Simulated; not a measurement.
# TmMn6Sn6, PBE: a self-consistent calculation at fixed positions

Program: an electronic-structure code (development build), plane waves with its own PAW datasets. The cell is a known structure type with other elements put in, at an estimated volume. It was generated, and needn't be a real material.

## Input

Lengths are in Å, energies in eV and positions fractional. Keys for the starting density, mixing and convergence are left out.

```yaml
crystal:
  lattice:
    - [2.801984, 4.853174, 0.0]
    - [-2.801984, 4.853174, 0.0]
    - [0.0, 0.0, 8.764414]
  atoms:
    - { symbol: Tm, position: [0.0, 0.0, 0.0] }
    - { symbol: Mn, position: [0.5, 0.5, 0.249] }
    - { symbol: Mn, position: [0.5, 0.0, 0.249] }
    - { symbol: Mn, position: [0.0, 0.5, 0.249] }
    - { symbol: Mn, position: [0.0, 0.5, 0.751] }
    - { symbol: Mn, position: [0.5, 0.0, 0.751] }
    - { symbol: Mn, position: [0.5, 0.5, 0.751] }
    - { symbol: Sn, position: [0.3333, 0.3334, 0.5] }
    - { symbol: Sn, position: [0.6666, 0.6667, 0.5] }
    - { symbol: Sn, position: [0.3333, 0.3334, 0.0] }
    - { symbol: Sn, position: [0.6666, 0.6667, 0.0] }
    - { symbol: Sn, position: [0.0, 0.0, 0.346] }
    - { symbol: Sn, position: [0.0, 0.0, 0.654] }
kpoints:
  mp_grid: { grid: [4, 4, 2], shift: [0.0, 0.0, 0.5] }
magnetization:
  spin_polarized: false
scf:
  occupations: { method: fermi_dirac }
  lower_state_search: "off"
hamiltonian:
  pseudopotentials: { kind: paw }
  xc: pbe
basis:
  ecutwfc: 420
```

## Result

- Free energy: -72447.6573 eV per cell, -5572.8967 eV per atom (its zero depends on the PAW datasets)
- Energy extrapolated to zero smearing: -72447.0458 eV per cell
- Valence electrons: 197
- k-points at the start of the run: 7
- Spin: not polarised

Electrons near each atom are the smooth valence density's integral over a sphere (radii in Å: Tm 1.40, Mn 1.40, Sn 1.40). The spheres may overlap, only waves up to 11 Å⁻¹ are summed, and the values aren't ionic charges.

| Atom | Electrons |
|---|---|
| Tm 1 | 20.89 |
| Mn 2 | 14.47 |
| Mn 3 | 14.47 |
| Mn 4 | 14.47 |
| Mn 5 | 14.47 |
| Mn 6 | 14.47 |
| Mn 7 | 14.47 |
| Sn 8 | 12.38 |
| Sn 9 | 12.38 |
| Sn 10 | 12.47 |
| Sn 11 | 12.47 |
| Sn 12 | 12.34 |
| Sn 13 | 12.34 |

Long-wave Fourier components of the smooth valence density, as its integral over the cell times exp(-iG·r), in electrons:

| h k l | d, Å | Re | Im |
|---|---|---|---|
| 0 0 1 | 8.764 | 7.57 | 0.00 |
| 0 1 0 | 4.853 | -6.36 | 0.01 |
| 1 0 0 | 4.853 | -6.36 | -0.01 |
| 1 1 0 | 4.853 | -6.35 | 0.00 |
| 0 0 2 | 4.382 | -21.6 | 0.00 |
| 0 1 1 | 4.246 | 6.60 | 0.00 |
| 0 1 -1 | 4.246 | 6.60 | 0.00 |
| 1 0 1 | 4.246 | 6.60 | 0.00 |
| 1 0 -1 | 4.246 | 6.60 | 0.00 |
| 1 1 1 | 4.246 | 6.60 | 0.00 |
| 1 1 -1 | 4.246 | 6.60 | 0.00 |
| 0 1 2 | 3.252 | 14.7 | 0.01 |
| 0 1 -2 | 3.252 | 14.7 | 0.01 |
| 1 0 2 | 3.252 | 14.7 | -0.01 |

This state isn't known to be the ground state.
